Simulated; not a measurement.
# Li4Ag2In2, PBE: a self-consistent calculation at fixed positions

Program: an electronic-structure code (development build), plane waves with its own PAW datasets. The cell is a slab in vacuum. It was generated, and needn't be a real material.

## Input

Lengths are in Å, energies in eV and positions fractional. Keys for the starting density, mixing and convergence are left out.

```yaml
crystal:
  lattice:
    - [4.648359, 0.0, 0.0]
    - [2.159164, -4.063172, 0.0]
    - [0.0, 0.0, 23.62476489]
  atoms:
    - { symbol: Li, position: [0.291324, 0.291111, 0.35979194] }
    - { symbol: Li, position: [0.653277, 0.612899, 0.52164434] }
    - { symbol: Ag, position: [0.968587, 0.961261, 0.438608] }
    - { symbol: Ag, position: [0.306609, 0.284737, 0.59865099] }
    - { symbol: In, position: [0.272891, 0.291299, 0.48014499] }
    - { symbol: In, position: [0.66714, 0.576166, 0.64020806] }
    - { symbol: Li, position: [0.616571, 0.626446, 0.39675061] }
    - { symbol: Li, position: [0.964483, 0.946984, 0.5651338] }
kpoints:
  mp_grid: { grid: [5, 5, 1], shift: [0.5, 0.0, 0.0] }
magnetization:
  spin_polarized: false
scf:
  occupations: { method: gaussian, width: 0.2333 }
  lower_state_search: "off"
hamiltonian:
  pseudopotentials: { kind: paw }
  xc: pbe
efield:
  axis: 3
  dipole_correction: true
  amplitude: -0.052
basis:
  ecutwfc: 420
```

## Result

- Free energy: -27195.6634 eV per cell, -3399.4579 eV per atom (its zero depends on the PAW datasets)
- Energy extrapolated to zero smearing: -27195.6121 eV per cell
- Valence electrons: 76
- k-points at the start of the run: 13
- Spin: not polarised

Electrons near each atom are the smooth valence density's integral over a sphere (radii in Å: Li 1.40, Ag 1.40, In 1.40). The spheres may overlap, only waves up to 11 Å⁻¹ are summed, and the values aren't ionic charges.

| Atom | Electrons |
|---|---|
| Li 1 | 2.41 |
| Li 2 | 2.68 |
| Ag 3 | 18.04 |
| Ag 4 | 18.08 |
| In 5 | 11.51 |
| In 6 | 11.37 |
| Li 7 | 2.55 |
| Li 8 | 2.64 |

Long-wave Fourier components of the smooth valence density, as its integral over the cell times exp(-iG·r), in electrons:

| h k l | d, Å | Re | Im |
|---|---|---|---|
| 0 0 1 | 23.625 | -63.7 | 9.71 |
| 0 0 2 | 11.812 | 33.9 | -11.0 |
| 0 0 3 | 7.875 | -2.84 | 1.83 |
| 0 0 4 | 5.906 | -15.9 | 12.6 |
| 0 0 5 | 4.725 | 18.7 | -24.0 |
| 1 0 0 | 4.105 | 2.37 | -10.8 |
| 0 1 0 | 4.063 | -0.89 | -14.2 |
| 1 0 1 | 4.044 | -3.40 | 0.80 |
| 1 0 -1 | 4.044 | -5.09 | 20.7 |
| 0 1 1 | 4.004 | 2.41 | 1.29 |
| 0 1 -1 | 4.004 | -6.32 | 24.3 |
| 1 1 0 | 3.964 | -7.20 | 6.85 |
| 0 0 6 | 3.938 | -11.4 | 26.8 |
| 1 1 1 | 3.909 | 9.99 | -17.0 |

This state isn't known to be the ground state.
